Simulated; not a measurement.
# Pr2Bi2, r2SCAN: a self-consistent calculation at fixed positions

Program: an electronic-structure code (development build), plane waves with its own PAW datasets. The cell is strained, with displaced atoms. It was generated, and needn't be a real material.

## Input

Lengths are in Å, energies in eV and positions fractional. Keys for the starting density, mixing and convergence are left out.

```yaml
crystal:
  lattice:
    - [-3.178222, 6.412573, 3.183683]
    - [3.186407, 0.0045, 3.182869]
    - [3.182999, 3.204722, 0.007907]
  atoms:
    - { symbol: Pr, position: [0.005792, 0.009661, 0.980667] }
    - { symbol: Pr, position: [0.495207, 0.498384, 0.994651] }
    - { symbol: Bi, position: [0.255586, 0.762415, 0.48185] }
    - { symbol: Bi, position: [0.744178, 0.248559, 0.500725] }
kpoints:
  mp_grid: { grid: [3, 5, 5], shift: [0.5, 0.5, 0.5] }
magnetization:
  spin_polarized: false
scf:
  occupations: { method: fermi_dirac }
  lower_state_search: standard
hamiltonian:
  pseudopotentials: { kind: paw }
  xc: r2scan
basis:
  ecutwfc: 500
```

## Result

- Free energy: -38721.1490 eV per cell, -9680.2872 eV per atom (its zero depends on the PAW datasets)
- Energy extrapolated to zero smearing: -38720.8030 eV per cell
- Valence electrons: 56
- k-points at the start of the run: 38
- Spin: not polarised

Electrons near each atom are the smooth valence density's integral over a sphere (radii in Å: Pr 1.40, Bi 1.40). The spheres may overlap, only waves up to 11 Å⁻¹ are summed, and the values aren't ionic charges.

| Atom | Electrons |
|---|---|
| Pr 1 | 10.37 |
| Pr 2 | 10.40 |
| Bi 3 | 13.15 |
| Bi 4 | 13.11 |

Long-wave Fourier components of the smooth valence density, as the integral over the cell of the density times exp(-iG·r), in electrons:

| h k l | d, Å | Re | Im |
|---|---|---|---|
| 1 0 0 | 7.364 | -0.96 | -0.72 |
| 1 0 1 | 3.856 | -0.50 | 0.14 |
| 0 1 1 | 3.844 | 0.30 | 0.13 |
| 0 1 0 | 3.837 | 0.85 | -0.56 |
| 1 1 1 | 3.688 | -5.13 | 0.30 |
| 2 0 0 | 3.682 | -5.09 | -0.12 |
| 1 -1 0 | 3.681 | -5.10 | -0.37 |
| 0 0 1 | 3.676 | -5.11 | 0.04 |
| 2 0 1 | 3.204 | 29.1 | 1.82 |
| 1 -1 -1 | 3.183 | 28.9 | -0.99 |
| 1 1 0 | 3.179 | 28.8 | -0.91 |
| 2 1 1 | 2.933 | 0.90 | -0.60 |
| 2 -1 0 | 2.929 | 0.44 | -0.31 |
| 1 0 -1 | 2.916 | 1.40 | -0.90 |

This state isn't known to be the ground state. Spin polarisation was switched off, and a magnetic state may lie much lower.
